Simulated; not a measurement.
# Rb2Pr2Zn2Te6, revPBE: a self-consistent calculation at fixed positions

Program: an electronic-structure code (development build), plane waves with its own PAW datasets. The cell is a known structure type with other elements put in, then strained and with its atoms displaced. It was generated, and needn't be a real material.

## Input

Lengths are in Å, energies in eV and positions fractional. Keys for the starting density, mixing and convergence are left out.

```yaml
crystal:
  lattice:
    - [4.320574, 0.045003, -0.069404]
    - [2.076854, -7.882428, 0.150004]
    - [0.184415, 0.264724, -11.624681]
  atoms:
    - { symbol: Rb, position: [0.738875, 0.482832, 0.744384] }
    - { symbol: Rb, position: [0.308071, 0.516586, 0.234122] }
    - { symbol: Pr, position: [0.053383, 0.972445, 0.005391] }
    - { symbol: Pr, position: [0.99822, 0.991427, 0.496524] }
    - { symbol: Zn, position: [0.45362, 0.070113, 0.72825] }
    - { symbol: Zn, position: [0.542013, 0.933167, 0.252788] }
    - { symbol: Te, position: [0.37431, 0.229234, 0.939765] }
    - { symbol: Te, position: [0.635938, 0.765676, 0.459134] }
    - { symbol: Te, position: [0.607894, 0.745063, 0.054878] }
    - { symbol: Te, position: [0.387058, 0.249099, 0.533646] }
    - { symbol: Te, position: [0.050541, 0.859204, 0.739016] }
    - { symbol: Te, position: [0.927925, 0.138701, 0.248191] }
kpoints:
  mp_grid: { grid: [4, 3, 2], shift: [0.0, 0.5, 0.5] }
magnetization:
  spin_polarized: false
scf:
  occupations: { method: fermi_dirac, width: 0.0843 }
  lower_state_search: "off"
hamiltonian:
  pseudopotentials: { kind: paw }
  xc: revpbe
basis:
  ecutwfc: 420
```

## Result

- Free energy: -69000.4720 eV per cell, -5750.0393 eV per atom (its zero depends on the PAW datasets)
- Energy extrapolated to zero smearing: -69000.0684 eV per cell
- Valence electrons: 164
- k-points at the start of the run: 12
- Spin: not polarised

Electrons near each atom are the smooth valence density's integral over a sphere (radii in Å: Rb 1.40, Pr 1.40, Zn 1.40, Te 1.40). The spheres may overlap, only waves up to 11 Å⁻¹ are summed, and the values aren't ionic charges.

| Atom | Electrons |
|---|---|
| Rb 1 | 7.46 |
| Rb 2 | 7.48 |
| Pr 3 | 10.57 |
| Pr 4 | 10.61 |
| Zn 5 | 11.17 |
| Zn 6 | 11.19 |
| Te 7 | 14.22 |
| Te 8 | 14.30 |
| Te 9 | 14.33 |
| Te 10 | 14.23 |
| Te 11 | 14.23 |
| Te 12 | 14.24 |

Long-wave Fourier components of the smooth valence density, as its integral over the cell times exp(-iG·r), in electrons:

| h k l | d, Å | Re | Im |
|---|---|---|---|
| 0 0 1 | 11.611 | -3.28 | -0.95 |
| 0 1 0 | 7.897 | 49.0 | 2.42 |
| 0 1 -1 | 6.673 | -8.36 | 1.97 |
| 0 1 1 | 6.396 | 2.76 | 1.01 |
| 0 0 2 | 5.806 | 3.16 | -5.02 |
| 0 1 -2 | 4.783 | -7.47 | 2.09 |
| 0 1 2 | 4.579 | 2.76 | 2.03 |
| 1 0 0 | 4.187 | -18.0 | -0.78 |
| 1 1 0 | 4.144 | -12.9 | -0.01 |
| 1 0 1 | 3.993 | 12.5 | -2.62 |
| 0 2 0 | 3.949 | -11.7 | 1.63 |
| 1 1 1 | 3.926 | -10.3 | -8.90 |
| 1 0 -1 | 3.886 | -12.4 | -6.52 |
| 1 1 -1 | 3.881 | 15.1 | -3.02 |

This state isn't known to be the ground state.
